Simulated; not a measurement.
# B4Yb2H2, r2SCAN: a self-consistent calculation at fixed positions

Program: an electronic-structure code (development build), plane waves with its own PAW datasets. The cell is a known structure type with other elements put in, then strained and with its atoms displaced. It was generated, and needn't be a real material.

## Input

Lengths are in Å, energies in eV and positions fractional. Keys for the starting density, mixing and convergence are left out.

```yaml
crystal:
  lattice:
    - [5.93228, 0.004685, -0.034924]
    - [0.002857, 3.651306, 0.004218]
    - [-1.450251, 0.003622, 4.065429]
  atoms:
    - { symbol: B, position: [0.553693, 0.755614, 0.725163] }
    - { symbol: B, position: [0.424357, 0.287349, 0.207615] }
    - { symbol: Yb, position: [0.185348, 0.719573, 0.316118] }
    - { symbol: Yb, position: [0.814582, 0.237711, 0.695393] }
    - { symbol: B, position: [0.086392, 0.753571, 0.801407] }
    - { symbol: B, position: [0.945796, 0.236241, 0.215247] }
    - { symbol: H, position: [0.58357, 0.741746, 0.973263] }
    - { symbol: H, position: [0.423594, 0.23656, 0.003473] }
kpoints:
  mp_grid: { grid: [3, 5, 5], shift: [0.0, 0.5, 0.0] }
magnetization:
  spin_polarized: true
scf:
  occupations: { method: gaussian, width: 0.2639 }
hamiltonian:
  pseudopotentials: { kind: paw }
  xc: r2scan
basis:
  ecutwfc: 500
```

## Result

- Free energy: -28256.8525 eV per cell, -3532.1066 eV per atom (its zero depends on the PAW datasets)
- Energy extrapolated to zero smearing: -28256.7736 eV per cell
- Valence electrons: 62
- k-points at the start of the run: 38
- Spin: collinear, with every site's spin moment under 0.01 μB

Electrons near each atom are the smooth valence density's integral over a sphere (radii in Å: B 1.15, Yb 1.40, H 0.66). The spheres may overlap, only waves up to 11 Å⁻¹ are summed, and the values aren't ionic charges.

| Atom | Electrons |
|---|---|
| B 1 | 2.98 |
| B 2 | 3.04 |
| Yb 3 | 22.79 |
| Yb 4 | 22.57 |
| B 5 | 2.73 |
| B 6 | 2.79 |
| H 7 | 0.93 |
| H 8 | 1.08 |

Long-wave Fourier components of the smooth valence density, as its integral over the cell times exp(-iG·r), in electrons:

| h k l | d, Å | Re | Im |
|---|---|---|---|
| 1 0 0 | 5.576 | 15.1 | -0.74 |
| 0 0 1 | 4.057 | -11.3 | 0.60 |
| 1 0 -1 | 3.993 | 26.2 | 0.94 |
| 0 1 0 | 3.651 | -2.19 | -0.21 |
| 1 1 0 | 3.058 | 29.1 | 3.92 |
| 1 -1 0 | 3.051 | -29.8 | 4.55 |
| 1 0 1 | 2.850 | -32.4 | 0.51 |
| 2 0 0 | 2.788 | -17.5 | -0.06 |
| 2 0 -1 | 2.784 | 26.7 | 1.35 |
| 0 1 1 | 2.717 | 24.5 | 2.72 |
| 0 1 -1 | 2.711 | -22.9 | -5.40 |
| 1 -1 -1 | 2.695 | 20.8 | -1.96 |
| 1 1 -1 | 2.694 | -23.2 | -3.22 |
| 1 1 1 | 2.250 | 2.05 | 0.55 |

This state isn't known to be the ground state.
